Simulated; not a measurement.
# Cd2CaO6, a composed functional: a self-consistent calculation at fixed positions

Program: an electronic-structure code (development build), plane waves with its own PAW datasets. The cell is a crystal's, with a point defect. It was generated, and needn't be a real material.

## Input

Lengths are in Å, energies in eV and positions fractional. Keys for the starting density, mixing and convergence are left out.

```yaml
crystal:
  lattice:
    - [2.453694, -1.799858, -4.470597]
    - [0.064848, 2.93601, -4.39637]
    - [3.533849, 1.856479, 4.422074]
  atoms:
    - { symbol: Cd, position: [0.349325, 0.321627, 0.021967] }
    - { symbol: Cd, position: [0.671638, 0.657599, 0.993042] }
    - { symbol: Ca, position: [0.154813, 0.157757, 0.469114] }
    - { symbol: O, position: [0.520846, 0.99448, 0.768545] }
    - { symbol: O, position: [0.26527, 0.538323, 0.7867] }
    - { symbol: O, position: [0.980291, 0.273234, 0.784613] }
    - { symbol: O, position: [0.461227, 0.057031, 0.24511] }
    - { symbol: O, position: [0.727306, 0.472746, 0.21606] }
    - { symbol: O, position: [0.032059, 0.761956, 0.226664] }
kpoints:
  mp_grid: { grid: [4, 4, 4], shift: [0.0, 0.0, 0.0] }
magnetization:
  spin_polarized: false
scf:
  occupations: { method: fermi_dirac }
  lower_state_search: "off"
hamiltonian:
  pseudopotentials: { kind: paw }
  xc:
    exchange: { pbe: { weight: 1.0, kappa: 1.205, mu: 0.1296 } }
    correlation: lda
basis:
  ecutwfc: 420
```

## Result

- Free energy: -21684.2107 eV per cell, -2409.3567 eV per atom (its zero depends on the PAW datasets)
- Energy extrapolated to zero smearing: -21684.0668 eV per cell
- Valence electrons: 86
- k-points at the start of the run: 36
- Spin: not polarised

Electrons near each atom are the smooth valence density's integral over a sphere (radii in Å: Cd 1.40, Ca 1.40, O 0.95). The spheres may overlap, only waves up to 11 Å⁻¹ are summed, and the values aren't ionic charges.

| Atom | Electrons |
|---|---|
| Cd 1 | 19.71 |
| Cd 2 | 19.45 |
| Ca 3 | 8.95 |
| O 4 | 5.61 |
| O 5 | 5.53 |
| O 6 | 5.57 |
| O 7 | 5.54 |
| O 8 | 5.62 |
| O 9 | 5.52 |

Long-wave Fourier components of the smooth valence density, as its integral over the cell times exp(-iG·r), in electrons:

| h k l | d, Å | Re | Im |
|---|---|---|---|
| 0 0 1 | 5.125 | 31.2 | -3.18 |
| 1 0 0 | 4.455 | -14.1 | -5.89 |
| 1 1 -1 | 4.429 | -14.1 | 6.36 |
| 0 1 0 | 4.382 | -12.2 | -8.33 |
| 1 1 0 | 3.995 | -23.0 | -5.51 |
| 1 0 -1 | 3.988 | -22.2 | 6.38 |
| 0 1 -1 | 3.894 | -22.6 | 5.31 |
| 1 0 1 | 2.961 | -13.7 | 5.90 |
| 0 1 1 | 2.957 | -15.1 | 2.98 |
| 1 1 -2 | 2.943 | -14.8 | -5.35 |
| 2 1 -1 | 2.704 | 20.0 | 0.74 |
| 1 -1 0 | 2.651 | 19.7 | -4.93 |
| 1 2 -1 | 2.643 | 17.2 | 3.86 |
| 1 1 1 | 2.578 | -7.85 | 3.94 |

This state isn't known to be the ground state.
